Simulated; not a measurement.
# S6Pb2TeMg, PBEsol: a self-consistent calculation at fixed positions

Program: an electronic-structure code (development build), plane waves with its own PAW datasets. The cell is a known structure type with other elements put in, then strained and with its atoms displaced. It was generated, and needn't be a real material.

## Input

Lengths are in Å, energies in eV and positions fractional. Keys for the starting density, mixing and convergence are left out.

```yaml
crystal:
  lattice:
    - [-0.009395, 4.465733, 4.461398]
    - [4.456594, -0.001434, 4.453437]
    - [4.45771, 4.458889, -0.00255]
  atoms:
    - { symbol: S, position: [0.714003, 0.258868, 0.277066], spin: 0.1 }
    - { symbol: S, position: [0.237545, 0.749577, 0.254222], spin: 0.1 }
    - { symbol: S, position: [0.272892, 0.743643, 0.717149], spin: 0.1 }
    - { symbol: S, position: [0.731723, 0.286784, 0.733293], spin: 0.1 }
    - { symbol: S, position: [0.234487, 0.29183, 0.727756], spin: 0.1 }
    - { symbol: S, position: [0.727729, 0.762054, 0.240793], spin: 0.1 }
    - { symbol: Pb, position: [0.2337, 0.254287, 0.259532], spin: 0.1 }
    - { symbol: Pb, position: [0.754955, 0.784929, 0.736725], spin: 0.1 }
    - { symbol: Te, position: [0.47364, 0.54982, 0.496275], spin: 0.1 }
    - { symbol: Mg, position: [0.003788, 0.014606, 0.983539], spin: 0.1 }
kpoints:
  mp_grid: { grid: [4, 4, 4], shift: [0.0, 0.0, 0.0] }
magnetization:
  spin_polarized: true
scf:
  occupations: { method: fermi_dirac, width: 0.0281 }
hamiltonian:
  pseudopotentials: { kind: paw }
  xc: pbesol
basis:
  ecutwfc: 420
total_charge: -1.0
```

## Result

- Free energy: -37613.6130 eV per cell, -3761.3613 eV per atom (its zero depends on the PAW datasets)
- Energy extrapolated to zero smearing: -37613.6058 eV per cell
- Valence electrons: 91
- k-points at the start of the run: 36
- Spin: collinear, with every site's spin moment under 0.01 μB

Electrons near each atom are the smooth valence density's integral over a sphere (radii in Å: S 1.32, Pb 1.40, Te 1.40, Mg 1.40). The spheres may overlap, only waves up to 11 Å⁻¹ are summed, and the values aren't ionic charges.

| Atom | Electrons |
|---|---|
| S 1 | 5.62 |
| S 2 | 5.79 |
| S 3 | 6.36 |
| S 4 | 5.70 |
| S 5 | 5.72 |
| S 6 | 5.83 |
| Pb 7 | 11.88 |
| Pb 8 | 11.89 |
| Te 9 | 16.03 |
| Mg 10 | 9.79 |

Long-wave Fourier components of the smooth valence density, as its integral over the cell times exp(-iG·r), in electrons:

| h k l | d, Å | Re | Im |
|---|---|---|---|
| 1 0 0 | 5.161 | -4.69 | -2.33 |
| 0 0 1 | 5.150 | -8.54 | 0.44 |
| 0 1 0 | 5.148 | -3.95 | 3.05 |
| 1 1 1 | 5.146 | -6.97 | 1.48 |
| 1 0 1 | 4.463 | 8.03 | 3.13 |
| 0 1 1 | 4.462 | 8.19 | -2.46 |
| 1 1 0 | 4.459 | 8.46 | -0.45 |
| 1 -1 0 | 3.158 | 25.4 | 7.60 |
| 1 0 -1 | 3.158 | 26.7 | 0.94 |
| 2 1 1 | 3.156 | 26.5 | -1.63 |
| 1 1 2 | 3.152 | 26.6 | -1.28 |
| 0 1 -1 | 3.152 | 25.9 | -4.43 |
| 1 2 1 | 3.150 | 25.1 | -8.03 |
| 1 -1 -1 | 2.694 | 0.32 | -4.00 |

This state isn't known to be the ground state.
